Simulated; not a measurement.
# PrMo, PBEsol: a self-consistent calculation at fixed positions

Program: an electronic-structure code (development build), plane waves with its own PAW datasets. The cell is a known structure type with other elements put in, at an estimated volume. It was generated, and needn't be a real material.

## Input

Lengths are in Å, energies in eV and positions fractional. Keys for the starting density, mixing and convergence are left out.

```yaml
crystal:
  lattice:
    - [3.67534663, 0.0, 0.0]
    - [0.0, 3.67534663, 0.0]
    - [0.0, 0.0, 3.49301805]
  atoms:
    - { symbol: Pr, position: [0.0, 0.0, 0.0] }
    - { symbol: Mo, position: [0.5, 0.5, 0.5] }
kpoints:
  mp_grid: { grid: [5, 5, 5], shift: [0.5, 0.5, 0.5] }
magnetization:
  spin_polarized: false
scf:
  occupations: { method: fermi_dirac }
  lower_state_search: "off"
hamiltonian:
  pseudopotentials: { kind: paw }
  xc: pbesol
basis:
  ecutwfc: 420
```

## Result

- Free energy: -11737.5435 eV per cell, -5868.7717 eV per atom (its zero depends on the PAW datasets)
- Energy extrapolated to zero smearing: -11737.4018 eV per cell
- Valence electrons: 27
- k-points at the start of the run: 18
- Spin: not polarised

Electrons near each atom are the smooth valence density's integral over a sphere (radii in Å: Pr 1.40, Mo 1.40). The spheres may overlap, only waves up to 11 Å⁻¹ are summed, and the values aren't ionic charges.

| Atom | Electrons |
|---|---|
| Pr 1 | 10.56 |
| Mo 2 | 12.47 |

Long-wave Fourier components of the smooth valence density, as its integral over the cell times exp(-iG·r), in electrons:

| h k l | d, Å | Re | Im |
|---|---|---|---|
| 0 1 0 | 3.675 | -2.09 | 0.00 |
| 1 0 0 | 3.675 | -2.09 | 0.00 |
| 0 0 1 | 3.493 | -2.09 | 0.00 |
| 1 1 0 | 2.599 | 10.9 | 0.00 |
| 1 -1 0 | 2.599 | 10.9 | 0.00 |
| 0 1 1 | 2.532 | 10.4 | 0.00 |
| 0 1 -1 | 2.532 | 10.4 | 0.00 |
| 1 0 1 | 2.532 | 10.4 | 0.00 |
| 1 0 -1 | 2.532 | 10.4 | 0.00 |
| 1 1 1 | 2.085 | -1.98 | 0.00 |
| 1 1 -1 | 2.085 | -1.98 | 0.00 |
| 1 -1 1 | 2.085 | -1.98 | 0.00 |
| 1 -1 -1 | 2.085 | -1.98 | 0.00 |
| 0 2 0 | 1.838 | 5.37 | 0.00 |

This state isn't known to be the ground state.
